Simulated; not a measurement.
# Os2Mo6, r2SCAN: a self-consistent calculation at fixed positions

Program: an electronic-structure code (development build), plane waves with its own PAW datasets. The cell matches entry 1538575 of the Crystallography Open Database, at 1.039 times its volume per atom.

## Input

Lengths are in Å, energies in eV and positions fractional. Keys for the starting density, mixing and convergence are left out.

```yaml
crystal:
  lattice:
    - [5.03114889, 0.0, 0.0]
    - [0.0, 5.03114889, 0.0]
    - [0.0, 0.0, 5.03114889]
  atoms:
    - { symbol: Os, position: [0.0, 0.0, 0.0] }
    - { symbol: Os, position: [0.5, 0.5, 0.5] }
    - { symbol: Mo, position: [0.25, 0.0, 0.5] }
    - { symbol: Mo, position: [0.5, 0.75, 0.0] }
    - { symbol: Mo, position: [0.75, 0.0, 0.5] }
    - { symbol: Mo, position: [0.5, 0.25, 0.0] }
    - { symbol: Mo, position: [0.0, 0.5, 0.75] }
    - { symbol: Mo, position: [0.0, 0.5, 0.25] }
kpoints:
  mp_grid: { grid: [4, 4, 4], shift: [0.0, 0.0, 0.0] }
magnetization:
  spin_polarized: false
scf:
  occupations: { method: fermi_dirac }
  lower_state_search: "off"
hamiltonian:
  pseudopotentials: { kind: paw }
  xc: r2scan
basis:
  ecutwfc: 500
```

## Result

- Free energy: -52600.4963 eV per cell, -6575.0620 eV per atom (its zero depends on the PAW datasets)
- Energy extrapolated to zero smearing: -52600.3455 eV per cell
- Valence electrons: 116
- k-points at the start of the run: 10
- Spin: not polarised

Electrons near each atom are the smooth valence density's integral over a sphere (radii in Å: Os 1.40, Mo 1.40). The spheres may overlap, only waves up to 11 Å⁻¹ are summed, and the values aren't ionic charges.

| Atom | Electrons |
|---|---|
| Os 1 | 14.97 |
| Os 2 | 14.97 |
| Mo 3 | 12.79 |
| Mo 4 | 12.79 |
| Mo 5 | 12.79 |
| Mo 6 | 12.79 |
| Mo 7 | 12.79 |
| Mo 8 | 12.79 |

Long-wave Fourier components of the smooth valence density, as its integral over the cell times exp(-iG·r), in electrons:

| h k l | d, Å | Re | Im |
|---|---|---|---|
| 0 1 1 | 3.558 | 3.14 | 0.00 |
| 0 1 -1 | 3.558 | 3.14 | 0.00 |
| 1 0 1 | 3.558 | 3.14 | 0.00 |
| 1 0 -1 | 3.558 | 3.14 | 0.00 |
| 1 1 0 | 3.558 | 3.14 | 0.00 |
| 1 -1 0 | 3.558 | 3.14 | 0.00 |
| 0 0 2 | 2.516 | 27.3 | 0.00 |
| 0 2 0 | 2.516 | 27.3 | 0.00 |
| 2 0 0 | 2.516 | 27.3 | 0.00 |
| 0 1 2 | 2.250 | 21.0 | 0.00 |
| 0 1 -2 | 2.250 | 21.0 | 0.00 |
| 0 2 1 | 2.250 | -21.0 | 0.00 |
| 0 2 -1 | 2.250 | -21.0 | 0.00 |
| 1 0 2 | 2.250 | -21.0 | 0.00 |

This state isn't known to be the ground state.
